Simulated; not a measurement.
# CuO2Ca2Br2, r2SCAN: a self-consistent calculation at fixed positions

Program: an electronic-structure code (development build), plane waves with its own PAW datasets. The cell is strained, with displaced atoms. It was generated, and needn't be a real material.

## Input

Lengths are in Å, energies in eV and positions fractional. Keys for the starting density, mixing and convergence are left out.

```yaml
crystal:
  lattice:
    - [0.018098, 3.966323, -0.002064]
    - [3.975887, 0.018098, 0.026626]
    - [1.937679, 1.996809, -8.656569]
  atoms:
    - { symbol: Cu, position: [0.996003, 0.005991, 0.001347] }
    - { symbol: O, position: [0.500824, 0.002803, 0.996828] }
    - { symbol: O, position: [0.984772, 0.498018, 0.005733] }
    - { symbol: Ca, position: [0.425295, 0.41542, 0.184011] }
    - { symbol: Ca, position: [0.581882, 0.589793, 0.82154] }
    - { symbol: Br, position: [0.178948, 0.164137, 0.658664] }
    - { symbol: Br, position: [0.836565, 0.827042, 0.338453] }
kpoints:
  mp_grid: { grid: [5, 5, 2], shift: [0.0, 0.0, 0.5] }
magnetization:
  spin_polarized: false
scf:
  occupations: { method: fermi_dirac }
  lower_state_search: "off"
hamiltonian:
  pseudopotentials: { kind: paw }
  xc: r2scan
basis:
  ecutwfc: 500
```

## Result

- Free energy: -17007.1680 eV per cell, -2429.5954 eV per atom (its zero depends on the PAW datasets)
- Energy extrapolated to zero smearing: -17007.1577 eV per cell
- Valence electrons: 65
- k-points at the start of the run: 25
- Spin: not polarised

Electrons near each atom are the smooth valence density's integral over a sphere (radii in Å: Cu 1.40, O 0.95, Ca 1.40, Br 1.40). The spheres may overlap, only waves up to 11 Å⁻¹ are summed, and the values aren't ionic charges.

| Atom | Electrons |
|---|---|
| Cu 1 | 18.92 |
| O 2 | 5.68 |
| O 3 | 5.69 |
| Ca 4 | 8.39 |
| Ca 5 | 8.40 |
| Br 6 | 6.12 |
| Br 7 | 6.13 |

Long-wave Fourier components of the smooth valence density, as its integral over the cell times exp(-iG·r), in electrons:

| h k l | d, Å | Re | Im |
|---|---|---|---|
| 0 0 1 | 8.668 | 30.8 | -0.44 |
| 0 0 2 | 4.334 | 14.0 | -0.21 |
| 0 1 0 | 3.886 | 8.60 | -0.45 |
| 1 0 1 | 3.867 | 9.34 | 0.76 |
| 1 0 0 | 3.865 | 8.07 | 1.00 |
| 0 1 1 | 3.864 | 8.77 | -0.06 |
| 0 1 -1 | 3.296 | 9.52 | -1.00 |
| 1 0 2 | 3.272 | 10.7 | 0.13 |
| 1 0 -1 | 3.268 | 8.85 | 1.65 |
| 0 1 2 | 3.255 | 10.1 | -0.82 |
| 0 0 3 | 2.889 | 17.8 | 0.13 |
| 1 1 1 | 2.821 | 21.0 | -1.26 |
| 1 -1 0 | 2.795 | 20.8 | 0.02 |
| 1 1 0 | 2.689 | 8.17 | -0.69 |

This state isn't known to be the ground state.
